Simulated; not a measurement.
# Ba5Sb4O16, r2SCAN: a self-consistent calculation at fixed positions

Program: an electronic-structure code (development build), plane waves with its own PAW datasets. The cell is a crystal's, with a point defect. It was generated, and needn't be a real material.

## Input

Lengths are in Å, energies in eV and positions fractional. Keys for the starting density, mixing and convergence are left out.

```yaml
crystal:
  lattice:
    - [5.734973, 3.099466, -7.245071]
    - [-2.994819, 4.834164, -0.016797]
    - [2.93153, 1.551127, 7.298085]
  atoms:
    - { symbol: Ba, position: [0.991944, 0.000676, 0.994932] }
    - { symbol: Ba, position: [0.498977, 0.49611, 0.511568] }
    - { symbol: Ba, position: [0.793216, 0.001496, 0.411901] }
    - { symbol: Ba, position: [0.204519, 0.998876, 0.589346] }
    - { symbol: Ba, position: [0.711283, 0.497035, 0.087908] }
    - { symbol: Sb, position: [0.090422, 0.50068, 0.316328] }
    - { symbol: Sb, position: [0.596601, 0.007351, 0.814475] }
    - { symbol: Sb, position: [0.403083, 0.002111, 0.180705] }
    - { symbol: Sb, position: [0.910503, 0.505074, 0.689722] }
    - { symbol: O, position: [0.483476, 0.249071, 0.798538] }
    - { symbol: O, position: [0.983449, 0.734149, 0.291941] }
    - { symbol: O, position: [0.483991, 0.761905, 0.786213] }
    - { symbol: O, position: [0.989264, 0.26103, 0.292307] }
    - { symbol: O, position: [0.226498, 0.503525, 0.523832] }
    - { symbol: O, position: [0.723898, 0.997623, 0.023114] }
    - { symbol: O, position: [0.015122, 0.250011, 0.720307] }
    - { symbol: O, position: [0.512407, 0.760463, 0.214071] }
    - { symbol: O, position: [0.277793, 0.007807, 0.975782] }
    - { symbol: O, position: [0.780344, 0.499508, 0.475139] }
    - { symbol: O, position: [0.016531, 0.730626, 0.711456] }
    - { symbol: O, position: [0.510574, 0.239808, 0.212876] }
    - { symbol: O, position: [0.165505, 0.500302, 0.154173] }
    - { symbol: O, position: [0.667564, 0.996887, 0.655848] }
    - { symbol: O, position: [0.327311, 0.002414, 0.343384] }
    - { symbol: O, position: [0.822257, 0.500245, 0.858467] }
kpoints:
  mp_grid: { grid: [2, 3, 3], shift: [0.5, 0.5, 0.5] }
magnetization:
  spin_polarized: false
scf:
  occupations: { method: fermi_dirac }
  lower_state_search: "off"
hamiltonian:
  pseudopotentials: { kind: paw }
  xc: r2scan
basis:
  ecutwfc: 500
```

## Result

- Free energy: -64907.6435 eV per cell, -2596.3057 eV per atom (its zero depends on the PAW datasets)
- Energy extrapolated to zero smearing: -64907.3850 eV per cell
- Valence electrons: 206
- k-points at the start of the run: 9
- Spin: not polarised

Electrons near each atom are the smooth valence density's integral over a sphere (radii in Å: Ba 1.40, Sb 1.40, O 0.95). The spheres may overlap, only waves up to 11 Å⁻¹ are summed, and the values aren't ionic charges.

| Atom | Electrons |
|---|---|
| Ba 1 | 7.34 |
| Ba 2 | 7.34 |
| Ba 3 | 7.36 |
| Ba 4 | 7.34 |
| Ba 5 | 7.38 |
| Sb 6 | 16.64 |
| Sb 7 | 16.30 |
| Sb 8 | 16.51 |
| Sb 9 | 16.04 |
| O 10 | 5.80 |
| O 11 | 5.95 |
| O 12 | 5.88 |
| O 13 | 6.05 |
| O 14 | 5.94 |
| O 15 | 6.00 |
| O 16 | 5.81 |
| O 17 | 5.82 |
| O 18 | 5.95 |
| O 19 | 5.94 |
| O 20 | 6.07 |
| O 21 | 5.97 |
| O 22 | 5.77 |
| O 23 | 5.93 |
| O 24 | 5.84 |
| O 25 | 5.74 |

Long-wave Fourier components of the smooth valence density, as its integral over the cell times exp(-iG·r), in electrons:

| h k l | d, Å | Re | Im |
|---|---|---|---|
| 1 0 0 | 8.919 | 3.13 | 8.07 |
| 0 0 1 | 7.338 | -5.42 | -3.15 |
| 1 0 -1 | 7.280 | 8.06 | 6.97 |
| 0 1 0 | 5.676 | 6.40 | -0.75 |
| 1 -1 0 | 4.910 | -37.6 | -6.91 |
| 1 0 1 | 4.799 | -37.7 | 6.07 |
| 2 0 -1 | 4.751 | 0.36 | -4.43 |
| 1 1 0 | 4.675 | -38.0 | -4.58 |
| 0 1 -1 | 4.602 | 24.4 | -4.60 |
| 1 1 -1 | 4.488 | -3.60 | -6.00 |
| 1 -1 -1 | 4.465 | -3.55 | -5.63 |
| 2 0 0 | 4.460 | 24.2 | -1.96 |
| 0 1 1 | 4.385 | 23.7 | 1.67 |
| 1 0 -2 | 4.006 | 5.83 | -0.04 |

This state isn't known to be the ground state.
